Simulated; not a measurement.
# Na2TlPb, a composed functional: a self-consistent calculation at fixed positions

Program: an electronic-structure code (development build), plane waves with its own PAW datasets. The cell is a known structure type with other elements put in, then strained and with its atoms displaced. It was generated, and needn't be a real material.

## Input

Lengths are in Å, energies in eV and positions fractional. Keys for the starting density, mixing and convergence are left out.

```yaml
crystal:
  lattice:
    - [0.016323, 3.735101, 3.701303]
    - [3.731735, -0.003178, 3.720804]
    - [3.730792, 3.75366, -0.002236]
  atoms:
    - { symbol: Na, position: [0.499667, 0.482162, 0.494807] }
    - { symbol: Tl, position: [0.732347, 0.756425, 0.731067] }
    - { symbol: Pb, position: [0.969513, 0.973849, 0.035764] }
    - { symbol: Na, position: [0.22824, 0.308853, 0.249528] }
kpoints:
  mp_grid: { grid: [4, 4, 4], shift: [0.5, 0.0, 0.5] }
magnetization:
  spin_polarized: false
scf:
  occupations: { method: fermi_dirac, width: 0.094 }
  lower_state_search: "off"
hamiltonian:
  pseudopotentials: { kind: paw }
  xc: { exchange: r2scan, correlation: pbe }
basis:
  ecutwfc: 500
```

## Result

- Free energy: -26353.2606 eV per cell, -6588.3151 eV per atom (its zero depends on the PAW datasets)
- Energy extrapolated to zero smearing: -26353.2301 eV per cell
- Valence electrons: 45
- k-points at the start of the run: 32
- Spin: not polarised

Electrons near each atom are the smooth valence density's integral over a sphere (radii in Å: Na 1.40, Tl 1.40, Pb 1.40). The spheres may overlap, only waves up to 11 Å⁻¹ are summed, and the values aren't ionic charges.

| Atom | Electrons |
|---|---|
| Na 1 | 8.26 |
| Tl 2 | 11.32 |
| Pb 3 | 12.09 |
| Na 4 | 8.31 |

Long-wave Fourier components of the smooth valence density, as its integral over the cell times exp(-iG·r), in electrons:

| h k l | d, Å | Re | Im |
|---|---|---|---|
| 0 1 0 | 4.313 | 0.23 | 3.23 |
| 0 0 1 | 4.311 | 1.34 | -0.67 |
| 1 1 1 | 4.308 | 6.13 | -1.69 |
| 1 0 0 | 4.283 | 2.42 | 3.80 |
| 1 0 1 | 3.746 | 0.96 | -2.98 |
| 0 1 1 | 3.723 | 1.07 | 2.40 |
| 1 1 0 | 3.712 | 0.26 | 5.04 |
| 1 1 2 | 2.646 | 24.4 | 0.90 |
| 0 1 -1 | 2.644 | 23.9 | -0.30 |
| 1 -1 0 | 2.635 | 23.9 | 3.40 |
| 1 2 1 | 2.635 | 23.2 | 0.81 |
| 2 1 1 | 2.629 | 24.1 | 4.11 |
| 1 0 -1 | 2.623 | 24.2 | 3.18 |
| 1 0 2 | 2.261 | -0.01 | -0.38 |

This state isn't known to be the ground state.
